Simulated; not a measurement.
# Nb2S4Sn2, a composed functional: a self-consistent calculation at fixed positions

Program: an electronic-structure code (development build), plane waves with its own PAW datasets. The cell is a known structure type with other elements put in, at an estimated volume. It was generated, and needn't be a real material.

## Input

Lengths are in Å, energies in eV and positions fractional. Keys for the starting density, mixing and convergence are left out.

```yaml
crystal:
  lattice:
    - [1.648763, 2.855737, 0.0]
    - [-1.648763, 2.855737, 0.0]
    - [0.0, 0.0, 17.391388]
  atoms:
    - { symbol: Nb, position: [0.3333, 0.3334, 0.25] }
    - { symbol: Nb, position: [0.6666, 0.6667, 0.75] }
    - { symbol: S, position: [0.0, 0.0, 0.1606] }
    - { symbol: S, position: [0.0, 0.0, 0.6606] }
    - { symbol: S, position: [0.0, 0.0, 0.3394] }
    - { symbol: S, position: [0.0, 0.0, 0.8394] }
    - { symbol: Sn, position: [0.0, 0.0, 0.0] }
    - { symbol: Sn, position: [0.0, 0.0, 0.5] }
kpoints:
  mp_grid: { grid: [6, 6, 1], shift: [0.0, 0.0, 0.0] }
magnetization:
  spin_polarized: false
scf:
  occupations: { method: fermi_dirac, width: 0.1052 }
  lower_state_search: "off"
hamiltonian:
  pseudopotentials: { kind: paw }
  xc: { exchange: r2scan, correlation: pbesol }
basis:
  ecutwfc: 500
```

## Result

- Free energy: -24879.4603 eV per cell, -3109.9325 eV per atom (its zero depends on the PAW datasets)
- Energy extrapolated to zero smearing: -24879.4182 eV per cell
- Valence electrons: 78
- k-points at the start of the run: 13
- Spin: not polarised

Electrons near each atom are the smooth valence density's integral over a sphere (radii in Å: Nb 1.40, S 1.32, Sn 1.40). The spheres may overlap, only waves up to 11 Å⁻¹ are summed, and the values aren't ionic charges.

| Atom | Electrons |
|---|---|
| Nb 1 | 11.54 |
| Nb 2 | 11.54 |
| S 3 | 5.59 |
| S 4 | 5.59 |
| S 5 | 5.59 |
| S 6 | 5.59 |
| Sn 7 | 12.06 |
| Sn 8 | 12.06 |

Long-wave Fourier components of the smooth valence density, as its integral over the cell times exp(-iG·r), in electrons:

| h k l | d, Å | Re | Im |
|---|---|---|---|
| 0 0 2 | 8.696 | -7.41 | 0.00 |
| 0 0 4 | 4.348 | 29.1 | 0.00 |
| 0 0 6 | 2.899 | 12.8 | 0.00 |
| 0 1 0 | 2.856 | 18.7 | 0.00 |
| 1 0 0 | 2.856 | 18.7 | 0.00 |
| 1 1 0 | 2.856 | 18.7 | 0.00 |
| 0 1 1 | 2.818 | -10.9 | 0.00 |
| 0 1 -1 | 2.818 | 10.9 | 0.00 |
| 1 0 1 | 2.818 | -10.9 | 0.00 |
| 1 0 -1 | 2.818 | 10.9 | 0.00 |
| 1 1 1 | 2.818 | 10.9 | 0.00 |
| 1 1 -1 | 2.818 | -10.9 | 0.00 |
| 0 1 2 | 2.713 | 17.0 | 0.00 |
| 0 1 -2 | 2.713 | 17.0 | 0.00 |

This state isn't known to be the ground state.
